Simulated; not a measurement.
# Ir4Th2, PBE: a self-consistent calculation at fixed positions

Program: an electronic-structure code (development build), plane waves with its own PAW datasets. The cell is a known structure type with other elements put in, at an estimated volume. It was generated, and needn't be a real material.

## Input

Lengths are in Å, energies in eV and positions fractional. Keys for the starting density, mixing and convergence are left out.

```yaml
crystal:
  lattice:
    - [0.0, 3.828722, 3.828722]
    - [3.828722, 0.0, 3.828722]
    - [3.828722, 3.828722, 0.0]
  atoms:
    - { symbol: Ir, position: [0.625, 0.625, 0.625] }
    - { symbol: Ir, position: [0.125, 0.625, 0.625] }
    - { symbol: Ir, position: [0.625, 0.625, 0.125] }
    - { symbol: Ir, position: [0.625, 0.125, 0.625] }
    - { symbol: Th, position: [0.0, 0.0, 0.0] }
    - { symbol: Th, position: [0.25, 0.25, 0.25] }
kpoints:
  mp_grid: { grid: [4, 4, 4], shift: [0.0, 0.0, 0.0] }
magnetization:
  spin_polarized: false
scf:
  occupations: { method: fermi_dirac }
  lower_state_search: "off"
hamiltonian:
  pseudopotentials: { kind: paw }
  xc: pbe
basis:
  ecutwfc: 420
```

## Result

- Free energy: -74213.4636 eV per cell, -12368.9106 eV per atom (its zero depends on the PAW datasets)
- Energy extrapolated to zero smearing: -74213.3682 eV per cell
- Valence electrons: 92
- k-points at the start of the run: 8
- Spin: not polarised

Electrons near each atom are the smooth valence density's integral over a sphere (radii in Å: Ir 1.40, Th 1.40). The spheres may overlap, only waves up to 11 Å⁻¹ are summed, and the values aren't ionic charges.

| Atom | Electrons |
|---|---|
| Ir 1 | 16.14 |
| Ir 2 | 16.14 |
| Ir 3 | 16.14 |
| Ir 4 | 16.14 |
| Th 5 | 8.71 |
| Th 6 | 8.71 |

Long-wave Fourier components of the smooth valence density, as its integral over the cell times exp(-iG·r), in electrons:

| h k l | d, Å | Re | Im |
|---|---|---|---|
| 0 1 0 | 4.421 | -11.7 | 11.7 |
| 1 0 0 | 4.421 | -11.7 | 11.7 |
| 0 0 1 | 4.421 | -11.7 | 11.7 |
| 1 1 1 | 4.421 | -11.7 | -11.7 |
| 0 1 -1 | 2.707 | 5.87 | 0.00 |
| 1 0 -1 | 2.707 | 5.87 | 0.00 |
| 1 -1 0 | 2.707 | 5.87 | 0.00 |
| 1 1 2 | 2.707 | 5.87 | 0.00 |
| 1 2 1 | 2.707 | 5.87 | 0.00 |
| 2 1 1 | 2.707 | 5.87 | 0.00 |
| 1 -1 1 | 2.309 | 12.1 | -12.1 |
| 1 -1 -1 | 2.309 | 12.1 | 12.1 |
| 0 2 1 | 2.309 | 12.1 | 12.1 |
| 1 1 -1 | 2.309 | 12.1 | -12.1 |

This state isn't known to be the ground state.
